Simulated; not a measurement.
# Pt3In3Gd3, PBE +U: a self-consistent calculation at fixed positions

Program: an electronic-structure code (development build), plane waves with its own PAW datasets. The cell matches entry 1523607 of the Crystallography Open Database, at 0.984 times its volume per atom.

## Input

Lengths are in Å, energies in eV and positions fractional. Keys for the starting density, mixing and convergence are left out.

```yaml
crystal:
  lattice:
    - [7.53183411, 0.0, 0.0]
    - [-3.76591706, 6.5227593, 0.0]
    - [0.0, 0.0, 3.89570767]
  atoms:
    - { symbol: Pt, position: [0.0, 0.0, 0.5] }
    - { symbol: In, position: [0.245, 0.0, 0.0] }
    - { symbol: In, position: [0.755, 0.755, 0.0] }
    - { symbol: In, position: [0.0, 0.245, 0.0] }
    - { symbol: Gd, position: [0.585, 0.0, 0.5], spin: 7.0 }
    - { symbol: Gd, position: [0.415, 0.415, 0.5], spin: 7.0 }
    - { symbol: Gd, position: [0.0, 0.585, 0.5], spin: 7.0 }
    - { symbol: Pt, position: [0.3333, 0.6667, 0.0] }
    - { symbol: Pt, position: [0.6667, 0.3333, 0.0] }
kpoints:
  mp_grid: { grid: [3, 3, 5], shift: [0.0, 0.0, 0.0] }
magnetization:
  spin_polarized: true
scf:
  occupations: { method: fermi_dirac }
hamiltonian:
  pseudopotentials: { kind: paw }
  xc: pbe
  hubbard:
    projectors: all-electron-ortho-atomic
    sites: [{ species: Gd, l: f, u_eff: 4.24 }]
basis:
  ecutwfc: 420
```

## Result

- Free energy: -82367.3197 eV per cell, -9151.9244 eV per atom (its zero depends on the PAW datasets)
- Energy extrapolated to zero smearing: -82367.2347 eV per cell
- Valence electrons: 147
- k-points at the start of the run: 12
- Spin: collinear
- Total spin moment of the cell: about 22.0 μB

Electrons near each atom are the smooth valence density's integral over a sphere (radii in Å: Pt 1.40, In 1.40, Gd 1.40). The spheres may overlap, only waves up to 11 Å⁻¹ are summed, and the values aren't ionic charges. The spin moments are the program's own, from other spheres that don't overlap.

| Atom | Electrons | Spin moment, μB |
|---|---|---|
| Pt 1 | 17.21 | 0.00 |
| In 2 | 11.68 | 0.00 |
| In 3 | 11.68 | 0.00 |
| In 4 | 11.68 | 0.00 |
| Gd 5 | 15.74 | 7.09 |
| Gd 6 | 15.74 | 7.09 |
| Gd 7 | 15.74 | 7.09 |
| Pt 8 | 17.06 | -0.01 |
| Pt 9 | 17.06 | -0.01 |

Long-wave Fourier components of the smooth valence density, as its integral over the cell times exp(-iG·r), in electrons:

| h k l | d, Å | Re | Im |
|---|---|---|---|
| 1 -1 0 | 6.523 | 0.79 | 0.00 |
| 1 0 0 | 6.523 | 0.81 | 0.00 |
| 0 1 0 | 6.523 | 0.81 | 0.00 |
| 0 0 1 | 3.896 | 3.19 | 0.00 |
| 2 -1 0 | 3.766 | 15.3 | -5.89 |
| 1 -2 0 | 3.766 | 15.3 | 5.89 |
| 1 1 0 | 3.766 | 15.3 | 5.89 |
| 1 -1 1 | 3.345 | -7.02 | 0.00 |
| 1 -1 -1 | 3.345 | -7.02 | 0.00 |
| 1 0 1 | 3.345 | -7.01 | 0.00 |
| 1 0 -1 | 3.345 | -7.01 | 0.00 |
| 0 1 1 | 3.345 | -7.01 | 0.00 |
| 0 1 -1 | 3.345 | -7.01 | 0.00 |
| 2 -2 0 | 3.261 | 13.7 | 0.00 |

This state isn't known to be the ground state.
